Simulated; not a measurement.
# TiCs2Cl6, PBE: a self-consistent calculation at fixed positions

Program: an electronic-structure code (development build), plane waves with its own PAW datasets. The cell is a known structure type with other elements put in, then strained and with its atoms displaced. It was generated, and needn't be a real material.

## Input

Lengths are in Å, energies in eV and positions fractional. Keys for the starting density, mixing and convergence are left out.

```yaml
crystal:
  lattice:
    - [0.02861, 5.114267, 5.119033]
    - [5.092153, 0.052377, 5.095267]
    - [5.103457, 5.101805, 0.041072]
  atoms:
    - { symbol: Ti, position: [0.040336, 0.971007, 0.98926] }
    - { symbol: Cs, position: [0.288288, 0.240779, 0.262951] }
    - { symbol: Cs, position: [0.760703, 0.752332, 0.774996] }
    - { symbol: Cl, position: [0.709722, 0.206935, 0.246592] }
    - { symbol: Cl, position: [0.216593, 0.822589, 0.220877] }
    - { symbol: Cl, position: [0.234552, 0.771012, 0.735317] }
    - { symbol: Cl, position: [0.742895, 0.221449, 0.806284] }
    - { symbol: Cl, position: [0.256994, 0.225325, 0.775712] }
    - { symbol: Cl, position: [0.742961, 0.768316, 0.239534] }
kpoints:
  mp_grid: { grid: [3, 3, 3], shift: [0.5, 0.5, 0.5] }
magnetization:
  spin_polarized: false
scf:
  occupations: { method: fermi_dirac }
  lower_state_search: "off"
hamiltonian:
  pseudopotentials: { kind: paw }
  xc: pbe
basis:
  ecutwfc: 420
```

## Result

- Free energy: -20333.2603 eV per cell, -2259.2511 eV per atom (its zero depends on the PAW datasets)
- Energy extrapolated to zero smearing: -20333.2593 eV per cell
- Valence electrons: 72
- k-points at the start of the run: 14
- Spin: not polarised

Electrons near each atom are the smooth valence density's integral over a sphere (radii in Å: Ti 1.40, Cs 1.40, Cl 1.28). The spheres may overlap, only waves up to 11 Å⁻¹ are summed, and the values aren't ionic charges.

| Atom | Electrons |
|---|---|
| Ti 1 | 10.99 |
| Cs 2 | 6.73 |
| Cs 3 | 6.70 |
| Cl 4 | 6.24 |
| Cl 5 | 6.30 |
| Cl 6 | 6.22 |
| Cl 7 | 6.21 |
| Cl 8 | 6.21 |
| Cl 9 | 6.20 |

Long-wave Fourier components of the smooth valence density, as the integral over the cell of the density times exp(-iG·r), in electrons:

| h k l | d, Å | Re | Im |
|---|---|---|---|
| 1 1 1 | 5.917 | 13.1 | 0.85 |
| 1 0 0 | 5.873 | 8.15 | -2.07 |
| 0 0 1 | 5.854 | 14.5 | 0.21 |
| 0 1 0 | 5.837 | 17.9 | 1.31 |
| 1 1 0 | 5.086 | 7.92 | 3.12 |
| 0 1 1 | 5.083 | 8.63 | -0.60 |
| 1 0 1 | 5.081 | 9.54 | 2.99 |
| 2 1 1 | 3.618 | 5.24 | -1.54 |
| 1 1 2 | 3.608 | 8.11 | -4.61 |
| 1 2 1 | 3.602 | 8.02 | -5.16 |
| 1 0 -1 | 3.590 | 6.71 | -2.52 |
| 1 -1 0 | 3.580 | 7.50 | -8.00 |
| 0 1 -1 | 3.572 | 8.89 | 1.97 |
| 2 1 2 | 3.083 | 4.47 | 0.05 |

This state isn't known to be the ground state.
